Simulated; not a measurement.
# Ni2Se2Tl, PBE with spin-orbit coupling: a self-consistent calculation at fixed positions

Program: an electronic-structure code (development build), plane waves with its own PAW datasets. The cell is strained, with displaced atoms. It was generated, and needn't be a real material.

## Input

Lengths are in Å, energies in eV and positions fractional. Keys for the starting density, mixing and convergence are left out.

```yaml
crystal:
  lattice:
    - [0.00915, 3.966956, 0.02124]
    - [3.90358, 0.00915, 0.023476]
    - [1.91565, 1.951215, -6.755507]
  atoms:
    - { symbol: Ni, position: [0.684105, 0.26148, 0.529828], spin: 2, spin_axis: [0.00231, 0.99998, 0.00535] }
    - { symbol: Ni, position: [0.155274, 0.70967, 0.459772], spin: 2, spin_axis: [0.00231, 0.99998, 0.00535] }
    - { symbol: Se, position: [0.284722, 0.374944, 0.293077] }
    - { symbol: Se, position: [0.64918, 0.705944, 0.725646] }
    - { symbol: Tl, position: [0.992543, 0.02928, 0.019161] }
kpoints:
  mp_grid: { grid: [5, 5, 3], shift: [0.0, 0.0, 0.0] }
magnetization:
  noncollinear: true
  spin_orbit: true
scf:
  occupations: { method: fermi_dirac, width: 0.0339 }
hamiltonian:
  pseudopotentials: { kind: paw_fr }
  xc: pbe
basis:
  ecutwfc: 420
```

## Result

- Free energy: -34098.5196 eV per cell, -6819.7039 eV per atom (its zero depends on the PAW datasets)
- Energy extrapolated to zero smearing: -34098.5109 eV per cell
- Valence electrons: 81
- k-points at the start of the run: 75
- Spin: spinor wavefunctions, with every site's spin moment under 0.01 μB

Electrons near each atom are the smooth valence density's integral over a sphere (radii in Å: Ni 1.38, Se 1.40, Tl 1.40). The spheres may overlap, only waves up to 11 Å⁻¹ are summed, and the values aren't ionic charges.

| Atom | Electrons |
|---|---|
| Ni 1 | 17.65 |
| Ni 2 | 18.04 |
| Se 3 | 15.44 |
| Se 4 | 15.07 |
| Tl 5 | 11.16 |

Long-wave Fourier components of the smooth valence density, as the integral over the cell of the density times exp(-iG·r), in electrons:

| h k l | d, Å | Re | Im |
|---|---|---|---|
| 0 0 1 | 6.777 | -28.0 | -2.04 |
| 1 0 0 | 3.818 | 0.93 | -0.40 |
| 1 0 1 | 3.796 | -19.0 | -8.25 |
| 0 1 0 | 3.763 | -8.60 | 1.17 |
| 0 1 1 | 3.739 | 1.89 | 4.39 |
| 0 0 2 | 3.389 | 12.3 | 2.36 |
| 1 0 -1 | 2.997 | 30.3 | 8.33 |
| 0 1 -1 | 2.971 | 25.3 | -4.52 |
| 1 0 2 | 2.965 | 34.3 | 7.57 |
| 0 1 2 | 2.936 | 7.21 | -11.5 |
| 1 1 1 | 2.789 | 6.26 | -17.3 |
| 1 -1 0 | 2.776 | 0.60 | 0.14 |
| 1 1 0 | 2.594 | 14.6 | 13.5 |
| 1 -1 1 | 2.570 | 26.2 | 10.5 |

This state isn't known to be the ground state.
